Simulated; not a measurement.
# Co4B4Ho2, LDA: a self-consistent calculation at fixed positions

Program: an electronic-structure code (development build), plane waves with its own PAW datasets. The cell is strained, with displaced atoms. It was generated, and needn't be a real material.

## Input

Lengths are in Å, energies in eV and positions fractional. Keys for the starting density, mixing and convergence are left out.

```yaml
crystal:
  lattice:
    - [0.076224, 7.154257, -0.167157]
    - [3.57927, 0.038112, 0.052215]
    - [1.74069, 1.916467, -4.55057]
  atoms:
    - { symbol: Co, position: [0.375914, 0.211971, 0.517299] }
    - { symbol: Co, position: [0.866135, 0.313904, 0.495955] }
    - { symbol: Co, position: [0.109041, 0.732322, 0.461006] }
    - { symbol: Co, position: [0.641237, 0.798035, 0.504218] }
    - { symbol: B, position: [0.19871, 0.422468, 0.216371] }
    - { symbol: B, position: [0.676631, 0.354018, 0.235319] }
    - { symbol: B, position: [0.300613, 0.65661, 0.775422] }
    - { symbol: B, position: [0.85267, 0.660224, 0.736356] }
    - { symbol: Ho, position: [0.999624, 0.989005, 0.997735] }
    - { symbol: Ho, position: [0.497543, 0.99847, 0.017277] }
kpoints:
  mp_grid: { grid: [3, 5, 4], shift: [0.5, 0.5, 0.5] }
magnetization:
  spin_polarized: false
scf:
  occupations: { method: fermi_dirac }
  lower_state_search: "off"
hamiltonian:
  pseudopotentials: { kind: paw }
  xc: lda
basis:
  ecutwfc: 420
```

## Result

- Free energy: -43048.0788 eV per cell, -4304.8079 eV per atom (its zero depends on the PAW datasets)
- Energy extrapolated to zero smearing: -43047.3752 eV per cell
- Valence electrons: 122
- k-points at the start of the run: 30
- Spin: not polarised

Electrons near each atom are the smooth valence density's integral over a sphere (radii in Å: Co 1.39, B 1.15, Ho 1.40). The spheres may overlap, only waves up to 11 Å⁻¹ are summed, and the values aren't ionic charges.

| Atom | Electrons |
|---|---|
| Co 1 | 17.18 |
| Co 2 | 17.32 |
| Co 3 | 17.56 |
| Co 4 | 17.18 |
| B 5 | 2.96 |
| B 6 | 2.84 |
| B 7 | 2.82 |
| B 8 | 3.10 |
| Ho 9 | 19.21 |
| Ho 10 | 19.13 |

Long-wave Fourier components of the smooth valence density, as its integral over the cell times exp(-iG·r), in electrons:

| h k l | d, Å | Re | Im |
|---|---|---|---|
| 1 0 0 | 6.542 | 1.99 | 2.15 |
| 1 0 1 | 4.726 | -2.22 | -5.49 |
| 0 0 1 | 4.530 | -24.0 | -3.54 |
| 2 0 1 | 3.380 | 21.5 | -2.09 |
| 0 1 0 | 3.362 | 25.5 | 2.62 |
| 0 1 1 | 3.293 | 27.2 | 0.75 |
| 2 0 0 | 3.271 | 23.6 | 1.22 |
| 1 1 1 | 3.175 | 13.0 | -2.02 |
| 1 0 -1 | 3.171 | -0.18 | -1.95 |
| 1 -1 0 | 3.149 | -8.61 | -6.36 |
| 1 1 0 | 2.854 | -9.76 | 2.81 |
| 1 -1 -1 | 2.753 | 7.63 | -0.81 |
| 2 1 1 | 2.557 | -14.5 | 0.91 |
| 2 -1 0 | 2.500 | -16.2 | -5.18 |

This state isn't known to be the ground state.
